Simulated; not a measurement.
# Sm3Ce, r2SCAN: a self-consistent calculation at fixed positions

Program: an electronic-structure code (development build), plane waves with its own PAW datasets. The cell is a known structure type with other elements put in, then strained and with its atoms displaced. It was generated, and needn't be a real material.

## Input

Lengths are in Å, energies in eV and positions fractional. Keys for the starting density, mixing and convergence are left out.

```yaml
crystal:
  lattice:
    - [5.102897, -0.011924, 0.021728]
    - [-0.011924, 5.074792, 0.030359]
    - [0.021728, 0.030359, 5.078464]
  atoms:
    - { symbol: Sm, position: [0.007846, 0.52931, 0.526604] }
    - { symbol: Sm, position: [0.511212, 0.975563, 0.446613] }
    - { symbol: Sm, position: [0.469474, 0.527153, 0.987207] }
    - { symbol: Ce, position: [0.999912, 0.038448, 0.992096] }
kpoints:
  mp_grid: { grid: [4, 4, 4], shift: [0.5, 0.5, 0.0] }
magnetization:
  spin_polarized: false
scf:
  occupations: { method: fermi_dirac }
  lower_state_search: standard
hamiltonian:
  pseudopotentials: { kind: paw }
  xc: r2scan
basis:
  ecutwfc: 500
```

## Result

- Free energy: -31348.1209 eV per cell, -7837.0302 eV per atom (its zero depends on the PAW datasets)
- Energy extrapolated to zero smearing: -31347.8632 eV per cell
- Valence electrons: 60
- k-points at the start of the run: 32
- Spin: not polarised

Electrons near each atom are the smooth valence density's integral over a sphere (radii in Å: Sm 1.40, Ce 1.40). The spheres may overlap, only waves up to 11 Å⁻¹ are summed, and the values aren't ionic charges.

| Atom | Electrons |
|---|---|
| Sm 1 | 13.77 |
| Sm 2 | 13.77 |
| Sm 3 | 13.77 |
| Ce 4 | 9.37 |

Long-wave Fourier components of the smooth valence density, as its integral over the cell times exp(-iG·r), in electrons:

| h k l | d, Å | Re | Im |
|---|---|---|---|
| 1 0 0 | 5.103 | -3.92 | -2.13 |
| 0 0 1 | 5.078 | -3.35 | -0.62 |
| 0 1 0 | 5.074 | -4.16 | 4.34 |
| 1 0 1 | 3.615 | -3.94 | 2.39 |
| 0 1 1 | 3.611 | -3.69 | -8.38 |
| 1 -1 0 | 3.607 | -4.69 | 5.84 |
| 1 1 0 | 3.590 | -4.09 | 0.33 |
| 1 0 -1 | 3.584 | -4.92 | -6.51 |
| 0 1 -1 | 3.568 | -4.00 | 2.47 |
| 1 1 1 | 2.951 | 28.2 | 0.16 |
| 1 -1 -1 | 2.944 | 27.6 | 1.23 |
| 1 -1 1 | 2.937 | 28.5 | 5.51 |
| 1 1 -1 | 2.911 | 28.8 | -4.37 |
| 2 0 0 | 2.551 | 24.5 | 0.98 |

This state isn't known to be the ground state.
